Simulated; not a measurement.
# N2SbTh2, PBE: a self-consistent calculation at fixed positions

Program: an electronic-structure code (development build), plane waves with its own PAW datasets. The cell is strained, with displaced atoms. It was generated, and needn't be a real material.

## Input

Lengths are in Å, energies in eV and positions fractional. Keys for the starting density, mixing and convergence are left out.

```yaml
crystal:
  lattice:
    - [0.054715, 4.046845, 0.094535]
    - [4.014123, 0.054715, -0.103771]
    - [2.20831, 1.892365, -6.755025]
  atoms:
    - { symbol: "N", position: [0.26735, 0.791779, 0.484096] }
    - { symbol: "N", position: [0.750733, 0.24916, 0.502266] }
    - { symbol: Sb, position: [0.025937, 0.994328, 0.990845] }
    - { symbol: Th, position: [0.328103, 0.337877, 0.301773] }
    - { symbol: Th, position: [0.633226, 0.653967, 0.702418] }
kpoints:
  mp_grid: { grid: [5, 5, 3], shift: [0.0, 0.5, 0.5] }
magnetization:
  spin_polarized: false
scf:
  occupations: { method: fermi_dirac }
  lower_state_search: "off"
hamiltonian:
  pseudopotentials: { kind: paw }
  xc: pbe
basis:
  ecutwfc: 420
```

## Result

- Free energy: -33726.2512 eV per cell, -6745.2502 eV per atom (its zero depends on the PAW datasets)
- Energy extrapolated to zero smearing: -33726.1934 eV per cell
- Valence electrons: 49
- k-points at the start of the run: 38
- Spin: not polarised

Electrons near each atom are the smooth valence density's integral over a sphere (radii in Å: N 1.02, Sb 1.40, Th 1.40). The spheres may overlap, only waves up to 11 Å⁻¹ are summed, and the values aren't ionic charges.

| Atom | Electrons |
|---|---|
| N 1 | 4.92 |
| N 2 | 4.85 |
| Sb 3 | 13.18 |
| Th 4 | 8.71 |
| Th 5 | 8.60 |

Long-wave Fourier components of the smooth valence density, as its integral over the cell times exp(-iG·r), in electrons:

| h k l | d, Å | Re | Im |
|---|---|---|---|
| 0 0 1 | 6.738 | -1.99 | 0.42 |
| 1 0 0 | 3.924 | 3.50 | -2.60 |
| 0 1 1 | 3.899 | 2.71 | 0.98 |
| 1 0 1 | 3.822 | 3.71 | -1.88 |
| 0 1 0 | 3.788 | 5.54 | 0.06 |
| 0 0 2 | 3.369 | 9.55 | 2.00 |
| 1 0 -1 | 3.079 | 17.4 | -1.04 |
| 0 1 2 | 3.072 | 16.7 | 1.37 |
| 1 0 2 | 2.936 | 16.1 | 0.26 |
| 0 1 -1 | 2.916 | 14.3 | 0.31 |
| 1 1 1 | 2.889 | 8.97 | 1.34 |
| 1 -1 0 | 2.806 | 8.27 | -1.48 |
| 1 1 2 | 2.658 | 12.7 | -0.94 |
| 1 -1 -1 | 2.657 | 12.3 | -1.98 |

This state isn't known to be the ground state.
